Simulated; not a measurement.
# Fe2C2O6, a composed functional: a self-consistent calculation at fixed positions

Program: an electronic-structure code (development build), plane waves with its own PAW datasets. The cell is strained, with displaced atoms. It was generated, and needn't be a real material.

## Input

Lengths are in Å, energies in eV and positions fractional. Keys for the starting density, mixing and convergence are left out.

```yaml
crystal:
  lattice:
    - [2.352645, 4.067995, 0.016649]
    - [-2.337252, 4.059108, 0.010523]
    - [0.001582, -2.691845, 5.143047]
  atoms:
    - { symbol: Fe, position: [0.986154, 0.011142, 0.995729] }
    - { symbol: Fe, position: [0.501901, 0.501497, 0.496413] }
    - { symbol: C, position: [0.244921, 0.25839, 0.757427] }
    - { symbol: C, position: [0.737886, 0.756288, 0.244176] }
    - { symbol: O, position: [0.510128, 0.977344, 0.75296] }
    - { symbol: O, position: [0.259778, 0.500728, 0.747521] }
    - { symbol: O, position: [0.972732, 0.26315, 0.76117] }
    - { symbol: O, position: [0.490283, 0.025891, 0.261956] }
    - { symbol: O, position: [0.736305, 0.493263, 0.244903] }
    - { symbol: O, position: [0.023702, 0.754058, 0.24023] }
kpoints:
  mp_grid: { grid: [3, 3, 2], shift: [0, 0, 0] }
magnetization:
  spin_polarized: false
scf:
  occupations: { method: fermi_dirac }
hamiltonian:
  pseudopotentials: { kind: paw }
  xc: { preset: r2scan0, exx: 0.247 }
basis:
  ecutwfc: 500
```

## Result

The hybrid ran on the mesh above. Its free energy and density were then corrected to a 5×5×4 mesh, by adding the change that an r2SCAN run showed between the two meshes.

- Free energy: -12875.9595 eV per cell, -1287.5959 eV per atom (its zero depends on the PAW datasets)
- Valence electrons: 76
- k-points at the start of the run: 10
- Spin: not polarised

Electrons near each atom are the smooth valence density's integral over a sphere (radii in Å: Fe 1.40, C 1.06, O 0.95). The spheres may overlap, only waves up to 11 Å⁻¹ are summed, and the values aren't ionic charges.

| Atom | Electrons |
|---|---|
| Fe 1 | 15.24 |
| Fe 2 | 15.29 |
| C 3 | 6.39 |
| C 4 | 6.21 |
| O 5 | 6.02 |
| O 6 | 6.14 |
| O 7 | 6.03 |
| O 8 | 6.11 |
| O 9 | 6.08 |
| O 10 | 5.93 |

Long-wave Fourier components of the smooth valence density, as its integral over the cell times exp(-iG·r), in electrons:

| h k l | d, Å | Re | Im |
|---|---|---|---|
| 0 0 1 | 5.152 | 0.74 | 0.08 |
| 1 0 0 | 3.940 | -0.99 | 1.39 |
| 0 1 0 | 3.924 | -0.44 | -1.04 |
| 1 1 -1 | 3.924 | -0.57 | 0.91 |
| 1 1 0 | 3.607 | 12.5 | 0.01 |
| 1 0 -1 | 3.592 | 13.3 | 0.27 |
| 0 1 -1 | 3.589 | 11.5 | -0.88 |
| 1 0 1 | 2.810 | 32.8 | 1.86 |
| 0 1 1 | 2.799 | 32.0 | -0.93 |
| 1 1 -2 | 2.791 | 30.9 | -0.27 |
| 0 0 2 | 2.576 | -6.60 | 1.51 |
| 1 1 1 | 2.468 | 0.70 | -0.41 |
| 0 1 -2 | 2.457 | -1.03 | -1.51 |
| 1 0 -2 | 2.455 | 0.54 | 1.47 |

This state isn't known to be the ground state.
